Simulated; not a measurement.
# PdO2Bi2, r2SCANh: a self-consistent calculation at fixed positions

Program: an electronic-structure code (development build), plane waves with its own PAW datasets. The cell is a known structure type with other elements put in, then strained and with its atoms displaced. It was generated, and needn't be a real material.

## Input

Lengths are in Å, energies in eV and positions fractional. Keys for the starting density, mixing and convergence are left out.

```yaml
crystal:
  lattice:
    - [0.010432, 3.229192, -0.004799]
    - [5.041064, 0.015797, -0.008473]
    - [2.534953, 1.63039, -5.509049]
  atoms:
    - { symbol: Pd, position: [0.013191, 0.971093, 0.001736], spin: 1.0 }
    - { symbol: O, position: [0.243909, 0.903272, 0.277419] }
    - { symbol: O, position: [0.673736, 0.08456, 0.770914] }
    - { symbol: Bi, position: [0.426561, 0.299747, 0.293919] }
    - { symbol: Bi, position: [0.690052, 0.685785, 0.738049] }
kpoints:
  mp_grid: { grid: [6, 4, 3], shift: [0, 0, 0] }
magnetization:
  spin_polarized: true
scf:
  occupations: { method: fermi_dirac }
hamiltonian:
  pseudopotentials: { kind: paw }
  xc: r2scanh
basis:
  ecutwfc: 500
```

## Result

- Free energy: -32937.7552 eV per cell, -6587.5510 eV per atom (its zero depends on the PAW datasets)
- Energy extrapolated to zero smearing: -32937.7335 eV per cell
- Valence electrons: 60
- k-points at the start of the run: 38
- Spin: collinear
- Total spin moment of the cell: about 0.2 μB

Electrons near each atom are the smooth valence density's integral over a sphere (radii in Å: Pd 1.40, O 0.95, Bi 1.40). The spheres may overlap, only waves up to 11 Å⁻¹ are summed, and the values aren't ionic charges. The spin moments are the program's own, from other spheres that don't overlap.

| Atom | Electrons | Spin moment, μB |
|---|---|---|
| Pd 1 | 17.57 | 0.18 |
| O 2 | 5.66 | 0.00 |
| O 3 | 5.71 | 0.03 |
| Bi 4 | 12.83 | -0.01 |
| Bi 5 | 12.84 | 0.00 |

Long-wave Fourier components of the smooth valence density, as its integral over the cell times exp(-iG·r), in electrons:

| h k l | d, Å | Re | Im |
|---|---|---|---|
| 0 0 1 | 5.502 | 11.2 | 0.25 |
| 0 1 1 | 4.589 | 1.10 | 2.92 |
| 0 1 0 | 4.577 | 15.6 | 2.64 |
| 1 0 1 | 3.101 | -5.63 | 2.35 |
| 1 0 0 | 3.096 | -0.22 | 2.41 |
| 0 1 2 | 2.971 | 14.0 | 2.29 |
| 0 1 -1 | 2.961 | 21.4 | 3.49 |
| 0 0 2 | 2.751 | -10.2 | 4.95 |
| 1 1 1 | 2.727 | 15.2 | -5.70 |
| 1 -1 0 | 2.711 | 16.4 | -9.28 |
| 0 2 1 | 2.521 | 26.5 | 2.76 |
| 1 1 2 | 2.447 | 8.62 | 0.09 |
| 1 1 0 | 2.439 | 6.91 | 3.43 |
| 1 -1 1 | 2.433 | -1.46 | 0.14 |

This state isn't known to be the ground state.
